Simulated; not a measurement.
# Zn4Si2O8, PBE: a self-consistent calculation at fixed positions

Program: an electronic-structure code (development build), plane waves with its own PAW datasets. The cell is strained, with displaced atoms. It was generated, and needn't be a real material.

## Input

Lengths are in Å, energies in eV and positions fractional. Keys for the starting density, mixing and convergence are left out.

```yaml
crystal:
  lattice:
    - [-3.522062, 3.505331, 3.19966]
    - [3.552399, -3.632784, 3.370709]
    - [3.455587, 3.566308, -3.337823]
  atoms:
    - { symbol: Zn, position: [0.389913, 0.270782, 0.399775] }
    - { symbol: Zn, position: [0.72752, 0.140282, 0.107693] }
    - { symbol: Zn, position: [0.864197, 0.967199, 0.572834] }
    - { symbol: Zn, position: [0.063492, 0.650744, 0.898509] }
    - { symbol: Si, position: [0.503415, 0.477497, 0.996846] }
    - { symbol: Si, position: [0.245049, 0.752503, 0.502326] }
    - { symbol: O, position: [0.639422, 0.429391, 0.815311] }
    - { symbol: O, position: [0.53597, 0.337212, 0.181219] }
    - { symbol: O, position: [0.666805, 0.861558, 0.231382] }
    - { symbol: O, position: [0.159131, 0.374313, 0.817794] }
    - { symbol: O, position: [0.112062, 0.409477, 0.316653] }
    - { symbol: O, position: [0.181453, 0.86735, 0.29692] }
    - { symbol: O, position: [0.080834, 0.801931, 0.662359] }
    - { symbol: O, position: [0.584813, 0.909255, 0.691769] }
kpoints:
  mp_grid: { grid: [4, 4, 4], shift: [0.5, 0.5, 0.5] }
magnetization:
  spin_polarized: false
scf:
  occupations: { method: fermi_dirac }
  lower_state_search: "off"
hamiltonian:
  pseudopotentials: { kind: paw }
  xc: pbe
basis:
  ecutwfc: 420
```

## Result

- Free energy: -19093.8303 eV per cell, -1363.8450 eV per atom (its zero depends on the PAW datasets)
- Energy extrapolated to zero smearing: -19093.8303 eV per cell
- Valence electrons: 104
- k-points at the start of the run: 32
- Spin: not polarised

Electrons near each atom are the smooth valence density's integral over a sphere (radii in Å: Zn 1.40, Si 1.40, O 0.95). The spheres may overlap, only waves up to 11 Å⁻¹ are summed, and the values aren't ionic charges.

| Atom | Electrons |
|---|---|
| Zn 1 | 11.64 |
| Zn 2 | 11.78 |
| Zn 3 | 12.23 |
| Zn 4 | 11.64 |
| Si 5 | 6.53 |
| Si 6 | 7.19 |
| O 7 | 5.87 |
| O 8 | 5.90 |
| O 9 | 5.76 |
| O 10 | 5.79 |
| O 11 | 5.82 |
| O 12 | 5.84 |
| O 13 | 5.89 |
| O 14 | 5.85 |

Long-wave Fourier components of the smooth valence density, as the integral over the cell of the density times exp(-iG·r), in electrons:

| h k l | d, Å | Re | Im |
|---|---|---|---|
| 1 -1 0 | 5.023 | -2.93 | -1.43 |
| 0 0 1 | 4.930 | -2.53 | -2.60 |
| 0 1 -1 | 4.906 | 1.03 | 1.35 |
| 0 1 0 | 4.812 | 4.30 | -3.09 |
| 1 0 -1 | 4.771 | -0.74 | -5.13 |
| 1 0 0 | 4.720 | 2.58 | 2.27 |
| 1 -1 1 | 3.533 | -17.1 | -2.27 |
| 1 -1 -1 | 3.503 | -17.2 | -0.07 |
| 1 1 -1 | 3.283 | 2.59 | -0.83 |
| 1 -2 1 | 2.906 | -22.8 | -3.34 |
| 1 -2 0 | 2.878 | -1.03 | 21.7 |
| 0 1 -2 | 2.861 | 0.13 | 23.5 |
| 1 0 -2 | 2.825 | -21.2 | -1.59 |
| 2 -1 -1 | 2.821 | -1.25 | -22.4 |

This state isn't known to be the ground state.
